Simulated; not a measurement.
# Au8Yb4, r2SCAN: a self-consistent calculation at fixed positions

Program: an electronic-structure code (development build), plane waves with its own PAW datasets. The cell is a known structure type with other elements put in, at an estimated volume. It was generated, and needn't be a real material.

## Input

Lengths are in Å, energies in eV and positions fractional. Keys for the starting density, mixing and convergence are left out.

```yaml
crystal:
  lattice:
    - [6.394984, 0.0, 0.0]
    - [-3.197492, 5.53822, 0.0]
    - [0.0, 0.0, 10.361253]
  atoms:
    - { symbol: Au, position: [0.8304, 0.6608, 0.25] }
    - { symbol: Au, position: [0.1696, 0.8304, 0.75] }
    - { symbol: Au, position: [0.3392, 0.1696, 0.25] }
    - { symbol: Au, position: [0.1696, 0.3392, 0.75] }
    - { symbol: Au, position: [0.8304, 0.1696, 0.25] }
    - { symbol: Au, position: [0.6608, 0.8304, 0.75] }
    - { symbol: Yb, position: [0.3333, 0.6667, 0.06146] }
    - { symbol: Yb, position: [0.6666, 0.3333, 0.56146] }
    - { symbol: Yb, position: [0.3333, 0.6667, 0.43854] }
    - { symbol: Yb, position: [0.6667, 0.3334, 0.93854] }
    - { symbol: Au, position: [0.0, 0.0, 0.0] }
    - { symbol: Au, position: [0.0, 0.0, 0.5] }
kpoints:
  mp_grid: { grid: [3, 3, 2], shift: [0.0, 0.0, 0.5] }
magnetization:
  spin_polarized: false
scf:
  occupations: { method: fermi_dirac, width: 0.0176 }
  lower_state_search: standard
hamiltonian:
  pseudopotentials: { kind: paw }
  xc: r2scan
basis:
  ecutwfc: 500
```

## Result

- Free energy: -160531.5356 eV per cell, -13377.6280 eV per atom (its zero depends on the PAW datasets)
- Energy extrapolated to zero smearing: -160531.5271 eV per cell
- Valence electrons: 248
- k-points at the start of the run: 6
- Spin: not polarised

Electrons near each atom are the smooth valence density's integral over a sphere (radii in Å: Au 1.40, Yb 1.40). The spheres may overlap, only waves up to 11 Å⁻¹ are summed, and the values aren't ionic charges.

| Atom | Electrons |
|---|---|
| Au 1 | 17.63 |
| Au 2 | 17.63 |
| Au 3 | 17.63 |
| Au 4 | 17.63 |
| Au 5 | 17.63 |
| Au 6 | 17.63 |
| Yb 7 | 21.84 |
| Yb 8 | 21.84 |
| Yb 9 | 21.84 |
| Yb 10 | 21.84 |
| Au 11 | 17.62 |
| Au 12 | 17.62 |

Long-wave Fourier components of the smooth valence density, as the integral over the cell of the density times exp(-iG·r), in electrons:

| h k l | d, Å | Re | Im |
|---|---|---|---|
| 0 1 0 | 5.538 | 5.44 | 0.01 |
| 1 0 0 | 5.538 | 5.44 | -0.01 |
| 1 -1 0 | 5.538 | 5.42 | -0.01 |
| 0 0 2 | 5.181 | -5.78 | 0.00 |
| 0 1 1 | 4.884 | -2.23 | 0.00 |
| 0 1 -1 | 4.884 | 2.21 | 0.01 |
| 1 0 1 | 4.884 | 2.23 | 0.00 |
| 1 0 -1 | 4.884 | -2.21 | 0.01 |
| 1 -1 1 | 4.884 | -2.22 | 0.01 |
| 1 -1 -1 | 4.884 | 2.22 | -0.01 |
| 0 1 2 | 3.783 | -10.5 | 0.00 |
| 0 1 -2 | 3.783 | -10.5 | 0.01 |
| 1 0 2 | 3.783 | -10.5 | 0.00 |
| 1 0 -2 | 3.783 | -10.5 | -0.01 |

This state isn't known to be the ground state.
